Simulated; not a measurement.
# Cs2FeF6Cu, r2SCAN: a self-consistent calculation at fixed positions

Program: an electronic-structure code (development build), plane waves with its own PAW datasets. The cell is disordered. It was generated, and needn't be a real material.

## Input

Lengths are in Å, energies in eV and positions fractional. Keys for the starting density, mixing and convergence are left out.

```yaml
crystal:
  lattice:
    - [6.28126, -0.892022, 0.133865]
    - [-0.133232, 5.409825, 0.135936]
    - [-0.419422, 0.843254, 4.984009]
  atoms:
    - { symbol: Cs, position: [0.338252, 0.333476, 0.245116] }
    - { symbol: Cs, position: [0.768926, 0.596174, 0.742289] }
    - { symbol: Fe, position: [0.54889, 0.020098, 0.904089] }
    - { symbol: F, position: [0.928177, 0.036498, 0.219183] }
    - { symbol: F, position: [0.984952, 0.196832, 0.920631] }
    - { symbol: F, position: [0.395472, 0.823802, 0.617348] }
    - { symbol: F, position: [0.659571, 0.934343, 0.299717] }
    - { symbol: F, position: [0.065882, 0.92995, 0.966391] }
    - { symbol: F, position: [0.747202, 0.226271, 0.191612] }
    - { symbol: Cu, position: [0.131555, 0.771947, 0.356004] }
kpoints:
  mp_grid: { grid: [3, 4, 4], shift: [0.0, 0.0, 0.0] }
magnetization:
  spin_polarized: false
scf:
  occupations: { method: methfessel_paxton, width: 0.0242 }
  lower_state_search: "off"
hamiltonian:
  pseudopotentials: { kind: paw }
  xc: r2scan
basis:
  ecutwfc: 500
```

## Result

- Free energy: -27328.1313 eV per cell, -2732.8131 eV per atom (its zero depends on the PAW datasets)
- Energy extrapolated to zero smearing: -27328.1311 eV per cell
- Valence electrons: 95
- k-points at the start of the run: 26
- Spin: not polarised

Electrons near each atom are the smooth valence density's integral over a sphere (radii in Å: Cs 1.40, Fe 1.40, F 0.96, Cu 1.40). The spheres may overlap, only waves up to 11 Å⁻¹ are summed, and the values aren't ionic charges.

| Atom | Electrons |
|---|---|
| Cs 1 | 6.74 |
| Cs 2 | 6.75 |
| Fe 3 | 15.16 |
| F 4 | 6.84 |
| F 5 | 6.77 |
| F 6 | 6.71 |
| F 7 | 6.78 |
| F 8 | 6.76 |
| F 9 | 6.80 |
| Cu 10 | 18.38 |

Long-wave Fourier components of the smooth valence density, as its integral over the cell times exp(-iG·r), in electrons:

| h k l | d, Å | Re | Im |
|---|---|---|---|
| 1 0 0 | 6.250 | 5.15 | 1.44 |
| 0 1 0 | 5.250 | 32.4 | 10.7 |
| 0 0 1 | 4.970 | 9.52 | -15.2 |
| 1 -1 0 | 4.358 | -18.5 | -0.08 |
| 1 0 -1 | 3.998 | 3.58 | 25.9 |
| 0 1 1 | 3.990 | 14.8 | -25.2 |
| 1 0 1 | 3.790 | -4.27 | -1.76 |
| 1 1 0 | 3.750 | 13.0 | 9.09 |
| 1 -1 -1 | 3.635 | 4.93 | 8.83 |
| 0 1 -1 | 3.320 | 11.2 | -16.3 |
| 1 1 1 | 3.144 | 15.1 | -20.7 |
| 2 0 0 | 3.125 | 10.0 | -16.5 |
| 1 -1 1 | 3.007 | 2.06 | 5.79 |
| 2 -1 0 | 2.884 | 1.87 | -10.1 |

This state isn't known to be the ground state.
